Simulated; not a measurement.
# Si2S4, PBE: a self-consistent calculation at fixed positions

Program: an electronic-structure code (development build), plane waves with its own PAW datasets. The cell is a slab in vacuum. It was generated, and needn't be a real material.

## Input

Lengths are in Å, energies in eV and positions fractional. Keys for the starting density, mixing and convergence are left out.

```yaml
crystal:
  lattice:
    - [6.081111, 0.0, 0.0]
    - [-2.640055, 4.87618, 0.0]
    - [0.0, 0.0, 15.327144]
  atoms:
    - { symbol: Si, position: [0.121214, 0.205271, 0.069117] }
    - { symbol: Si, position: [0.061555, 0.656824, 0.057865] }
    - { symbol: S, position: [0.39982, 0.071099, 0.035573] }
    - { symbol: S, position: [0.809727, 0.811028, 0.114463] }
    - { symbol: S, position: [0.097458, 0.424986, 0.162167] }
    - { symbol: S, position: [0.508524, 0.121317, 0.269725] }
kpoints:
  mp_grid: { grid: [4, 4, 1], shift: [0.5, 0.5, 0.0] }
magnetization:
  spin_polarized: false
scf:
  occupations: { method: gaussian, width: 0.0522 }
  lower_state_search: "off"
hamiltonian:
  pseudopotentials: { kind: paw }
  xc: pbe
basis:
  ecutwfc: 420
```

## Result

- Free energy: -4876.4364 eV per cell, -812.7394 eV per atom (its zero depends on the PAW datasets)
- Energy extrapolated to zero smearing: -4876.4190 eV per cell
- Valence electrons: 32
- k-points at the start of the run: 8
- Spin: not polarised

Electrons near each atom are the smooth valence density's integral over a sphere (radii in Å: Si 1.40, S 1.32). The spheres may overlap, only waves up to 11 Å⁻¹ are summed, and the values aren't ionic charges.

| Atom | Electrons |
|---|---|
| Si 1 | 3.92 |
| Si 2 | 3.52 |
| S 3 | 5.29 |
| S 4 | 5.30 |
| S 5 | 5.62 |
| S 6 | 4.77 |

Long-wave Fourier components of the smooth valence density, as its integral over the cell times exp(-iG·r), in electrons:

| h k l | d, Å | Re | Im |
|---|---|---|---|
| 0 0 1 | 15.327 | 19.2 | -18.8 |
| 0 0 2 | 7.664 | 2.34 | -15.4 |
| 1 0 0 | 5.348 | 1.33 | -3.53 |
| 0 0 3 | 5.109 | -0.02 | -7.23 |
| 1 0 1 | 5.049 | 3.08 | -3.66 |
| 1 0 -1 | 5.049 | 4.70 | -2.70 |
| 1 -1 0 | 4.968 | -3.04 | -2.95 |
| 0 1 0 | 4.876 | 4.20 | -3.12 |
| 1 -1 1 | 4.726 | 0.24 | 0.90 |
| 1 -1 -1 | 4.726 | 0.87 | -3.84 |
| 0 1 1 | 4.647 | -0.58 | -1.26 |
| 0 1 -1 | 4.647 | 4.53 | 1.85 |
| 1 0 2 | 4.386 | 1.11 | -8.76 |
| 1 0 -2 | 4.386 | 3.20 | 4.12 |

This state isn't known to be the ground state.
